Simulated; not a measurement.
# Cd2O2Cl2H2NaSn2As2, PBE: a self-consistent calculation at fixed positions

Program: an electronic-structure code (development build), plane waves with its own PAW datasets. The cell is a stack of two films. It was generated, and needn't be a real material.

## Input

Lengths are in Å, energies in eV and positions fractional. Keys for the starting density, mixing and convergence are left out.

```yaml
crystal:
  lattice:
    - [3.858754, 0.065808, -0.021369]
    - [-1.986367, -3.457329, -0.01829]
    - [-0.111506, 0.174578, 20.741899]
  atoms:
    - { symbol: Cd, position: [0.103068, 0.480692, 0.039098] }
    - { symbol: Cd, position: [0.770489, 0.821216, 0.271074] }
    - { symbol: O, position: [0.446596, 0.163378, 0.076013] }
    - { symbol: O, position: [0.428711, 0.159457, 0.310795] }
    - { symbol: Cl, position: [0.102426, 0.493574, 0.195264] }
    - { symbol: Cl, position: [0.764692, 0.80932, 0.429238] }
    - { symbol: H, position: [0.437812, 0.135231, 0.120562] }
    - { symbol: H, position: [0.422378, 0.130729, 0.352076] }
    - { symbol: Na, position: [0.487249, 0.240388, 0.735219] }
    - { symbol: Sn, position: [0.136052, 0.57793, 0.549815] }
    - { symbol: Sn, position: [0.820669, 0.892253, 0.920534] }
    - { symbol: As, position: [0.147473, 0.580326, 0.848] }
    - { symbol: As, position: [0.810056, 0.907633, 0.625688] }
kpoints:
  mp_grid: { grid: [5, 5, 1], shift: [0.0, 0.5, 0.0] }
magnetization:
  spin_polarized: false
scf:
  occupations: { method: cold, width: 0.0518 }
  lower_state_search: "off"
hamiltonian:
  pseudopotentials: { kind: paw }
  xc: pbe
basis:
  ecutwfc: 420
```

## Result

- Free energy: -43084.1969 eV per cell, -3314.1690 eV per atom (its zero depends on the PAW datasets)
- Energy extrapolated to zero smearing: -43084.1963 eV per cell
- Valence electrons: 135
- k-points at the start of the run: 13
- Spin: not polarised

Electrons near each atom are the smooth valence density's integral over a sphere (radii in Å: Cd 1.40, O 0.95, Cl 1.28, H 0.66, Na 1.40, Sn 1.40, As 1.40). The spheres may overlap, only waves up to 11 Å⁻¹ are summed, and the values aren't ionic charges.

| Atom | Electrons |
|---|---|
| Cd 1 | 18.52 |
| Cd 2 | 18.49 |
| O 3 | 5.80 |
| O 4 | 5.87 |
| Cl 5 | 6.21 |
| Cl 6 | 6.09 |
| H 7 | 1.15 |
| H 8 | 1.36 |
| Na 9 | 8.20 |
| Sn 10 | 12.06 |
| Sn 11 | 12.23 |
| As 12 | 14.02 |
| As 13 | 13.97 |

Long-wave Fourier components of the smooth valence density, as its integral over the cell times exp(-iG·r), in electrons:

| h k l | d, Å | Re | Im |
|---|---|---|---|
| 0 0 1 | 20.739 | 12.1 | -1.29 |
| 0 0 2 | 10.369 | 0.87 | -2.79 |
| 0 0 3 | 6.913 | 12.6 | 25.1 |
| 0 0 4 | 5.185 | 4.23 | -28.4 |
| 0 0 5 | 4.148 | -8.13 | -29.4 |
| 0 0 6 | 3.456 | -19.7 | -9.02 |
| 0 1 0 | 3.423 | -5.78 | 20.1 |
| 1 -1 0 | 3.410 | 1.02 | 18.7 |
| 0 1 -1 | 3.386 | -16.5 | -5.05 |
| 0 1 1 | 3.368 | -12.3 | -12.2 |
| 1 -1 -1 | 3.366 | -12.5 | 14.6 |
| 1 -1 1 | 3.364 | -15.8 | -3.11 |
| 1 0 0 | 3.313 | 20.1 | 5.18 |
| 1 0 -1 | 3.280 | 1.43 | -17.6 |

This state isn't known to be the ground state.
